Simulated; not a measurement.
# Co6Sn5B2, PBE: a self-consistent calculation at fixed positions

Program: an electronic-structure code (development build), plane waves with its own PAW datasets. The cell is a known structure type with other elements put in, then strained and with its atoms displaced. It was generated, and needn't be a real material.

## Input

Lengths are in Å, energies in eV and positions fractional. Keys for the starting density, mixing and convergence are left out.

```yaml
crystal:
  lattice:
    - [6.46374, -0.030382, 0.042557]
    - [-3.258182, 5.601375, -0.085435]
    - [0.036113, -0.062865, 5.261028]
  atoms:
    - { symbol: Co, position: [0.310289, 0.046409, 0.241441] }
    - { symbol: Co, position: [0.756446, 0.735783, 0.743333] }
    - { symbol: Co, position: [0.013393, 0.272396, 0.252471] }
    - { symbol: Co, position: [0.230487, 0.983014, 0.718841] }
    - { symbol: Co, position: [0.728599, 0.713386, 0.271573] }
    - { symbol: Co, position: [0.983048, 0.253037, 0.733575] }
    - { symbol: Sn, position: [0.357669, 0.662043, 0.496409] }
    - { symbol: Sn, position: [0.675875, 0.320182, 0.485137] }
    - { symbol: Sn, position: [0.96945, 0.595814, 0.989899] }
    - { symbol: Sn, position: [0.560216, 0.989161, 0.020717] }
    - { symbol: Sn, position: [0.411814, 0.396758, 0.964101] }
    - { symbol: B, position: [0.967734, 0.990496, 0.009984] }
    - { symbol: B, position: [0.999514, 0.988878, 0.505732] }
kpoints:
  mp_grid: { grid: [3, 3, 4], shift: [0.5, 0.0, 0.5] }
magnetization:
  spin_polarized: false
scf:
  occupations: { method: fermi_dirac }
  lower_state_search: "off"
hamiltonian:
  pseudopotentials: { kind: paw }
  xc: pbe
basis:
  ecutwfc: 420
```

## Result

- Free energy: -61188.8687 eV per cell, -4706.8361 eV per atom (its zero depends on the PAW datasets)
- Energy extrapolated to zero smearing: -61188.7519 eV per cell
- Valence electrons: 178
- k-points at the start of the run: 18
- Spin: not polarised

Electrons near each atom are the smooth valence density's integral over a sphere (radii in Å: Co 1.39, Sn 1.40, B 1.15). The spheres may overlap, only waves up to 11 Å⁻¹ are summed, and the values aren't ionic charges.

| Atom | Electrons |
|---|---|
| Co 1 | 17.20 |
| Co 2 | 17.24 |
| Co 3 | 16.90 |
| Co 4 | 17.07 |
| Co 5 | 17.09 |
| Co 6 | 16.89 |
| Sn 7 | 12.31 |
| Sn 8 | 12.43 |
| Sn 9 | 12.51 |
| Sn 10 | 12.55 |
| Sn 11 | 12.51 |
| B 12 | 2.84 |
| B 13 | 2.96 |

Long-wave Fourier components of the smooth valence density, as its integral over the cell times exp(-iG·r), in electrons:

| h k l | d, Å | Re | Im |
|---|---|---|---|
| 1 -1 0 | 5.617 | 13.4 | -6.01 |
| 0 1 0 | 5.585 | 9.22 | -3.10 |
| 1 0 0 | 5.572 | 8.44 | 3.60 |
| 0 0 1 | 5.260 | 4.23 | 0.17 |
| 1 -1 1 | 3.885 | 1.92 | -0.19 |
| 0 1 -1 | 3.874 | 7.36 | -1.22 |
| 1 0 -1 | 3.825 | 0.96 | -10.6 |
| 1 0 1 | 3.824 | 0.73 | 8.82 |
| 1 -1 -1 | 3.795 | -0.38 | -8.21 |
| 0 1 1 | 3.785 | -3.64 | 0.44 |
| 1 -2 0 | 3.239 | -24.0 | -40.8 |
| 2 -1 0 | 3.232 | -12.8 | 34.5 |
| 1 1 0 | 3.213 | -25.3 | -40.2 |
| 2 -2 0 | 2.808 | -17.5 | -5.07 |

This state isn't known to be the ground state.
